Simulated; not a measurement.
# Fe6Ga6Sc, r2SCAN: a self-consistent calculation at fixed positions

Program: an electronic-structure code (development build), plane waves with its own PAW datasets. The cell matches entry 1524060 of the Crystallography Open Database, at 1.011 times its volume per atom.

## Input

Lengths are in Å, energies in eV and positions fractional. Keys for the starting density, mixing and convergence are left out.

```yaml
crystal:
  lattice:
    - [0.0, 0.0, 5.027456]
    - [4.231032, -4.322367, 2.513728]
    - [4.231032, 4.322367, -2.513728]
  atoms:
    - { symbol: Fe, position: [0.5, 0.757, 0.757] }
    - { symbol: Fe, position: [0.5, 0.243, 0.243] }
    - { symbol: Ga, position: [0.335, 0.165, 0.835] }
    - { symbol: Ga, position: [0.665, 0.835, 0.165] }
    - { symbol: Ga, position: [0.0, 0.336, 0.336] }
    - { symbol: Ga, position: [0.0, 0.664, 0.664] }
    - { symbol: Sc, position: [0.0, 0.0, 0.0] }
    - { symbol: Ga, position: [0.345, 0.655, 0.345] }
    - { symbol: Ga, position: [0.655, 0.345, 0.655] }
    - { symbol: Fe, position: [0.5, 0.0, 0.5] }
    - { symbol: Fe, position: [0.0, 0.0, 0.5] }
    - { symbol: Fe, position: [0.5, 0.5, 0.0] }
    - { symbol: Fe, position: [0.0, 0.5, 0.0] }
kpoints:
  mp_grid: { grid: [4, 3, 3], shift: [0.5, 0.5, 0.5] }
magnetization:
  spin_polarized: false
scf:
  occupations: { method: gaussian, width: 0.0629 }
  lower_state_search: "off"
hamiltonian:
  pseudopotentials: { kind: paw }
  xc: r2scan
basis:
  ecutwfc: 500
```

## Result

- Free energy: -51795.3040 eV per cell, -3984.2542 eV per atom (its zero depends on the PAW datasets)
- Energy extrapolated to zero smearing: -51795.2632 eV per cell
- Valence electrons: 185
- k-points at the start of the run: 12
- Spin: not polarised

Electrons near each atom are the smooth valence density's integral over a sphere (radii in Å: Fe 1.40, Ga 1.40, Sc 1.40). The spheres may overlap, only waves up to 11 Å⁻¹ are summed, and the values aren't ionic charges.

| Atom | Electrons |
|---|---|
| Fe 1 | 16.01 |
| Fe 2 | 16.01 |
| Ga 3 | 12.33 |
| Ga 4 | 12.33 |
| Ga 5 | 12.21 |
| Ga 6 | 12.21 |
| Sc 7 | 9.39 |
| Ga 8 | 12.25 |
| Ga 9 | 12.25 |
| Fe 10 | 15.96 |
| Fe 11 | 15.96 |
| Fe 12 | 15.96 |
| Fe 13 | 15.96 |

Long-wave Fourier components of the smooth valence density, as its integral over the cell times exp(-iG·r), in electrons:

| h k l | d, Å | Re | Im |
|---|---|---|---|
| 0 0 1 | 6.047 | -2.66 | 0.00 |
| 0 1 0 | 6.047 | -2.66 | 0.00 |
| 1 0 0 | 4.346 | -20.4 | 0.00 |
| 1 1 -1 | 4.346 | -20.4 | 0.00 |
| 0 1 -1 | 4.322 | -15.7 | 0.00 |
| 1 0 -1 | 4.322 | -4.12 | 0.00 |
| 1 1 0 | 4.322 | -4.12 | 0.00 |
| 0 1 1 | 4.231 | -39.9 | 0.00 |
| 1 0 1 | 3.056 | -2.04 | 0.00 |
| 1 1 -2 | 3.056 | -2.04 | 0.00 |
| 1 -1 0 | 3.056 | -2.04 | 0.00 |
| 1 2 -1 | 3.056 | -2.04 | 0.00 |
| 1 0 -2 | 3.032 | 1.08 | 0.00 |
| 1 1 1 | 3.032 | 1.08 | 0.00 |

This state isn't known to be the ground state.
